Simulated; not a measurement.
# La3Si3, a composed functional: a self-consistent calculation at fixed positions

Program: an electronic-structure code (development build), plane waves with its own PAW datasets. The system is an isolated atom, molecule or cluster in a periodic box.

## Input

Lengths are in Å, energies in eV and positions fractional. Keys for the starting density, mixing and convergence are left out.

```yaml
crystal:
  lattice:
    - [16.668397, 0.0, 0.0]
    - [0.0, 17.07569, 0.0]
    - [0.0, 0.0, 14.920568]
  atoms:
    - { symbol: La, position: [0.524317395, 0.505097552, 0.394525352] }
    - { symbol: Si, position: [0.577525206, 0.654984299, 0.449796425] }
    - { symbol: Si, position: [0.41549477, 0.503812582, 0.555473834] }
    - { symbol: La, position: [0.353155895, 0.344732329, 0.496898354] }
    - { symbol: La, position: [0.470170119, 0.655267671, 0.605474648] }
    - { symbol: Si, position: [0.646844105, 0.426550611, 0.511084471] }
kpoints:
  mp_grid: { grid: [1, 1, 1], shift: [0.0, 0.0, 0.0] }
magnetization:
  spin_polarized: false
scf:
  occupations: { method: fermi_dirac }
  lower_state_search: "off"
hamiltonian:
  pseudopotentials: { kind: paw }
  xc: { exchange: { b88: 0.84, slater: 0.16 }, correlation: pbe }
total_charge: 1
basis:
  ecutwfc: 420
```

## Result

- Free energy: -20577.1774 eV per cell, -3429.5296 eV per atom (its zero depends on the PAW datasets)
- Energy extrapolated to zero smearing: -20576.9143 eV per cell
- Valence electrons: 44
- k-points at the start of the run: 1
- Spin: not polarised

Electrons near each atom are the smooth valence density's integral over a sphere (radii in Å: La 1.40, Si 1.40). The spheres may overlap, only waves up to 11 Å⁻¹ are summed, and the values aren't ionic charges.

| Atom | Electrons |
|---|---|
| La 1 | 8.24 |
| Si 2 | 2.93 |
| Si 3 | 3.05 |
| La 4 | 8.16 |
| La 5 | 8.23 |
| Si 6 | 2.65 |

Long-wave Fourier components of the smooth valence density, as its integral over the cell times exp(-iG·r), in electrons:

| h k l | d, Å | Re | Im |
|---|---|---|---|
| 0 1 0 | 17.076 | -31.7 | 2.06 |
| 1 0 0 | 16.668 | -35.6 | -5.28 |
| 0 0 1 | 14.921 | -37.5 | 0.09 |
| 1 1 0 | 11.928 | 21.0 | -2.91 |
| 1 -1 0 | 11.928 | 31.0 | 7.44 |
| 0 1 1 | 11.236 | 23.2 | 1.58 |
| 0 1 -1 | 11.236 | 30.4 | -1.92 |
| 1 0 1 | 11.117 | 32.6 | 5.03 |
| 1 0 -1 | 11.117 | 26.9 | 4.89 |
| 1 1 1 | 9.317 | -15.2 | 0.77 |
| 1 1 -1 | 9.317 | -17.9 | 1.39 |
| 1 -1 1 | 9.317 | -32.4 | -8.91 |
| 1 -1 -1 | 9.317 | -20.9 | -1.96 |
| 0 2 0 | 8.538 | 7.39 | -1.41 |

This state isn't known to be the ground state.
